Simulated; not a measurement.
# Na4I2Cl2, r2SCAN0: a self-consistent calculation at fixed positions

Program: an electronic-structure code (development build), plane waves with its own PAW datasets. The cell is a known structure type with other elements put in, at an estimated volume. It was generated, and needn't be a real material.

## Input

Lengths are in Å, energies in eV and positions fractional. Keys for the starting density, mixing and convergence are left out.

```yaml
crystal:
  lattice:
    - [4.389135, 0.0, 0.0]
    - [0.0, 7.481152, 0.0]
    - [0.0, -2.56448, 7.150871]
  atoms:
    - { symbol: Na, position: [0.02037, 0.76842, 0.25537] }
    - { symbol: Na, position: [0.52121, 0.76797, 0.75364] }
    - { symbol: Na, position: [0.02121, 0.23203, 0.74636] }
    - { symbol: Na, position: [0.52037, 0.23158, 0.24463] }
    - { symbol: I, position: [0.52013, 0.50073, 0.00034] }
    - { symbol: I, position: [0.02013, 0.49927, 0.49966] }
    - { symbol: Cl, position: [0.02162, 0.99945, 0.99954] }
    - { symbol: Cl, position: [0.52162, 0.00055, 0.50046] }
kpoints:
  mp_grid: { grid: [3, 2, 2], shift: [0, 0, 0] }
magnetization:
  spin_polarized: false
scf:
  occupations: { method: fermi_dirac }
hamiltonian:
  pseudopotentials: { kind: paw }
  xc: r2scan0
total_charge: -2
basis:
  ecutwfc: 500
```

## Result

The hybrid ran on the mesh above. Its free energy and density were then corrected to a 4×3×3 mesh, by adding the change that an r2SCAN run showed between the two meshes.

- Free energy: -23175.2657 eV per cell, -2896.9082 eV per atom (its zero depends on the PAW datasets)
- Valence electrons: 86
- k-points at the start of the run: 8
- Spin: not polarised

Electrons near each atom are the smooth valence density's integral over a sphere (radii in Å: Na 1.40, I 1.40, Cl 1.28). The spheres may overlap, only waves up to 11 Å⁻¹ are summed, and the values aren't ionic charges.

| Atom | Electrons |
|---|---|
| Na 1 | 8.27 |
| Na 2 | 8.27 |
| Na 3 | 8.27 |
| Na 4 | 8.27 |
| I 5 | 15.25 |
| I 6 | 15.25 |
| Cl 7 | 6.26 |
| Cl 8 | 6.26 |

Long-wave Fourier components of the smooth valence density, as its integral over the cell times exp(-iG·r), in electrons:

| h k l | d, Å | Re | Im |
|---|---|---|---|
| 0 0 1 | 7.151 | 0.00 | -0.02 |
| 0 1 0 | 7.042 | -14.2 | 0.00 |
| 0 1 -1 | 6.165 | 0.00 | -0.05 |
| 0 1 1 | 4.338 | 0.00 | 0.04 |
| 1 0 1 | 3.741 | -15.6 | 1.90 |
| 1 0 -1 | 3.741 | -15.6 | 1.90 |
| 0 1 -2 | 3.738 | -16.4 | 0.00 |
| 1 1 0 | 3.725 | -0.08 | -0.07 |
| 1 -1 0 | 3.725 | 0.08 | 0.07 |
| 0 2 -1 | 3.691 | 0.00 | -0.15 |
| 1 1 -1 | 3.575 | 3.81 | -0.45 |
| 1 -1 1 | 3.575 | 3.81 | -0.45 |
| 0 0 2 | 3.575 | 3.80 | 0.00 |
| 0 2 0 | 3.521 | 4.29 | 0.00 |

This state isn't known to be the ground state.
